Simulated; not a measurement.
# CoN2C2S2, r2SCAN +U: a self-consistent calculation at fixed positions

Program: an electronic-structure code (development build), plane waves with its own PAW datasets. The cell is strained, with displaced atoms. It was generated, and needn't be a real material.

## Input

Lengths are in Å, energies in eV and positions fractional. Keys for the starting density, mixing and convergence are left out.

```yaml
crystal:
  lattice:
    - [0.07128, 3.589941, 0.016595]
    - [5.199806, -1.692992, 0.090333]
    - [1.605148, 0.007048, -5.623723]
  atoms:
    - { symbol: Co, position: [0.01044, 0.989374, 0.005966] }
    - { symbol: "N", position: [0.854018, 0.727681, 0.814669] }
    - { symbol: "N", position: [0.150805, 0.275381, 0.165734] }
    - { symbol: C, position: [0.75926, 0.518243, 0.758591] }
    - { symbol: C, position: [0.229981, 0.473736, 0.214438] }
    - { symbol: S, position: [0.61197, 0.228538, 0.728333] }
    - { symbol: S, position: [0.37699, 0.749826, 0.274316] }
kpoints:
  mp_grid: { grid: [5, 4, 3], shift: [0.0, 0.0, 0.5] }
magnetization:
  spin_polarized: true
scf:
  occupations: { method: fermi_dirac }
hamiltonian:
  pseudopotentials: { kind: paw }
  xc: r2scan
  hubbard:
    projectors: all-electron-ortho-atomic
    sites: [{ species: Co, l: d, u_eff: 3.69 }]
basis:
  ecutwfc: 500
```

## Result

- Free energy: -8213.8211 eV per cell, -1173.4030 eV per atom (its zero depends on the PAW datasets)
- Energy extrapolated to zero smearing: -8213.8211 eV per cell
- Valence electrons: 47
- k-points at the start of the run: 31
- Spin: collinear
- Total spin moment of the cell: about 3.0 μB

Electrons near each atom are the smooth valence density's integral over a sphere (radii in Å: Co 1.39, N 1.02, C 1.06, S 1.32). The spheres may overlap, only waves up to 11 Å⁻¹ are summed, and the values aren't ionic charges. The spin moments are the program's own, from other spheres that don't overlap.

| Atom | Electrons | Spin moment, μB |
|---|---|---|
| Co 1 | 16.48 | 2.48 |
| N 2 | 5.27 | 0.04 |
| N 3 | 5.46 | 0.03 |
| C 4 | 4.76 | 0.00 |
| C 5 | 5.05 | 0.00 |
| S 6 | 5.87 | 0.03 |
| S 7 | 5.88 | 0.03 |

Eigenvalues of the Hubbard occupation matrices (spin up; spin down):

- Co 1 3d: 0.98 0.99 0.99 0.99 1.00; 0.04 0.13 0.18 0.97 0.99

Long-wave Fourier components of the smooth valence density, as its integral over the cell times exp(-iG·r), in electrons:

| h k l | d, Å | Re | Im |
|---|---|---|---|
| 0 0 1 | 5.653 | 18.8 | -0.22 |
| 0 1 0 | 5.058 | 7.85 | 0.89 |
| 0 1 1 | 4.367 | 12.6 | 0.30 |
| 1 0 0 | 3.425 | 13.4 | -1.11 |
| 0 1 -1 | 3.365 | 12.8 | 0.46 |
| 1 -1 0 | 3.339 | 14.0 | -1.59 |
| 1 0 1 | 3.038 | 2.04 | -2.04 |
| 1 -1 -1 | 2.999 | 2.89 | -0.62 |
| 1 0 -1 | 2.832 | 26.1 | -0.88 |
| 0 0 2 | 2.826 | -0.03 | -2.00 |
| 0 1 2 | 2.791 | 9.68 | 0.00 |
| 1 -1 1 | 2.766 | 25.2 | -1.47 |
| 0 2 1 | 2.567 | 13.0 | 1.41 |
| 0 2 0 | 2.529 | 5.22 | 1.30 |

This state isn't known to be the ground state.
